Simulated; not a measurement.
# S2CrCu, r2SCAN: a self-consistent calculation at fixed positions

Program: an electronic-structure code (development build), plane waves with its own PAW datasets. The cell is strained, with displaced atoms. It was generated, and needn't be a real material.

## Input

Lengths are in Å, energies in eV and positions fractional. Keys for the starting density, mixing and convergence are left out.

```yaml
crystal:
  lattice:
    - [1.596843, 2.961891, -0.150043]
    - [-1.8103, 3.08513, -0.118678]
    - [-1.795645, 0.789995, 6.051844]
  atoms:
    - { symbol: S, position: [0.262487, 0.474551, 0.775889] }
    - { symbol: Cr, position: [0.846753, 0.270647, 0.578485] }
    - { symbol: S, position: [0.132059, 0.734638, 0.402035] }
    - { symbol: Cu, position: [0.011404, 0.990536, 0.004226] }
kpoints:
  mp_grid: { grid: [6, 6, 3], shift: [0.5, 0.5, 0.0] }
magnetization:
  spin_polarized: true
scf:
  occupations: { method: fermi_dirac }
hamiltonian:
  pseudopotentials: { kind: paw }
  xc: r2scan
basis:
  ecutwfc: 500
```

## Result

- Free energy: -11825.8674 eV per cell, -2956.4669 eV per atom (its zero depends on the PAW datasets)
- Energy extrapolated to zero smearing: -11825.8380 eV per cell
- Valence electrons: 45
- k-points at the start of the run: 54
- Spin: collinear
- Total spin moment of the cell: about 2.4 μB

Electrons near each atom are the smooth valence density's integral over a sphere (radii in Å: S 1.32, Cr 1.40, Cu 1.40). The spheres may overlap, only waves up to 11 Å⁻¹ are summed, and the values aren't ionic charges. The spin moments are the program's own, from other spheres that don't overlap.

| Atom | Electrons | Spin moment, μB |
|---|---|---|
| S 1 | 5.79 | -0.04 |
| Cr 2 | 14.11 | 2.13 |
| S 3 | 5.76 | -0.07 |
| Cu 4 | 18.51 | 0.01 |

Long-wave Fourier components of the smooth valence density, as the integral over the cell of the density times exp(-iG·r), in electrons:

| h k l | d, Å | Re | Im |
|---|---|---|---|
| 0 0 1 | 6.061 | 3.44 | 7.39 |
| 0 0 2 | 3.031 | 18.2 | -5.28 |
| 1 1 0 | 3.012 | 23.2 | -1.93 |
| 0 1 1 | 3.002 | 21.8 | 3.52 |
| 0 1 0 | 2.920 | 10.5 | -6.25 |
| 1 0 0 | 2.809 | 20.6 | 2.39 |
| 1 0 -1 | 2.790 | 10.5 | -7.47 |
| 1 1 1 | 2.781 | 8.53 | 5.84 |
| 1 1 -1 | 2.621 | 5.32 | 2.32 |
| 0 1 2 | 2.507 | 5.92 | -3.36 |
| 0 1 -1 | 2.370 | 8.80 | 8.54 |
| 1 0 1 | 2.361 | 5.81 | -4.81 |
| 1 0 -2 | 2.327 | 8.80 | 7.08 |
| 1 1 2 | 2.221 | 10.4 | -8.16 |

This state isn't known to be the ground state.
